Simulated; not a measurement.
# BiH2, PBE: a self-consistent calculation at fixed positions

Program: an electronic-structure code (development build), plane waves with its own PAW datasets. The cell is a known structure type with other elements put in, then strained and with its atoms displaced. It was generated, and needn't be a real material.

## Input

Lengths are in Å, energies in eV and positions fractional. Keys for the starting density, mixing and convergence are left out.

```yaml
crystal:
  lattice:
    - [-0.025127, 2.692141, 2.638443]
    - [2.770659, -0.040716, 2.654033]
    - [2.673629, 2.6107, 0.056314]
  atoms:
    - { symbol: Bi, position: [0.982104, 0.025216, 0.975559] }
    - { symbol: H, position: [0.162846, 0.277187, 0.275541] }
    - { symbol: H, position: [0.659411, 0.787003, 0.719757] }
kpoints:
  mp_grid: { grid: [6, 6, 6], shift: [0.5, 0.5, 0.5] }
magnetization:
  spin_polarized: false
scf:
  occupations: { method: fermi_dirac }
  lower_state_search: "off"
hamiltonian:
  pseudopotentials: { kind: paw }
  xc: pbe
basis:
  ecutwfc: 420
```

## Result

- Free energy: -12426.3085 eV per cell, -4142.1028 eV per atom (its zero depends on the PAW datasets)
- Energy extrapolated to zero smearing: -12426.2957 eV per cell
- Valence electrons: 17
- k-points at the start of the run: 108
- Spin: not polarised

Electrons near each atom are the smooth valence density's integral over a sphere (radii in Å: Bi 1.40, H 0.66). The spheres may overlap, only waves up to 11 Å⁻¹ are summed, and the values aren't ionic charges.

| Atom | Electrons |
|---|---|
| Bi 1 | 12.77 |
| H 2 | 0.62 |
| H 3 | 0.61 |

Long-wave Fourier components of the smooth valence density, as its integral over the cell times exp(-iG·r), in electrons:

| h k l | d, Å | Re | Im |
|---|---|---|---|
| 0 1 0 | 3.143 | 8.20 | -1.31 |
| 1 0 0 | 3.120 | 8.12 | 0.92 |
| 1 1 1 | 3.084 | 8.25 | 0.95 |
| 0 0 1 | 2.998 | 7.53 | 1.19 |
| 0 1 1 | 2.732 | 5.81 | 0.20 |
| 1 0 1 | 2.670 | 5.59 | 1.13 |
| 1 1 0 | 2.617 | 5.53 | -0.75 |
| 1 -1 0 | 1.954 | 4.64 | 1.73 |
| 1 2 1 | 1.916 | 4.84 | -0.06 |
| 2 1 1 | 1.884 | 4.27 | 1.50 |
| 1 1 2 | 1.867 | 4.38 | 1.26 |
| 1 0 -1 | 1.865 | 4.46 | 0.28 |
| 0 1 -1 | 1.854 | 4.33 | -1.31 |
| 0 2 1 | 1.669 | 2.98 | -0.51 |

This state isn't known to be the ground state.
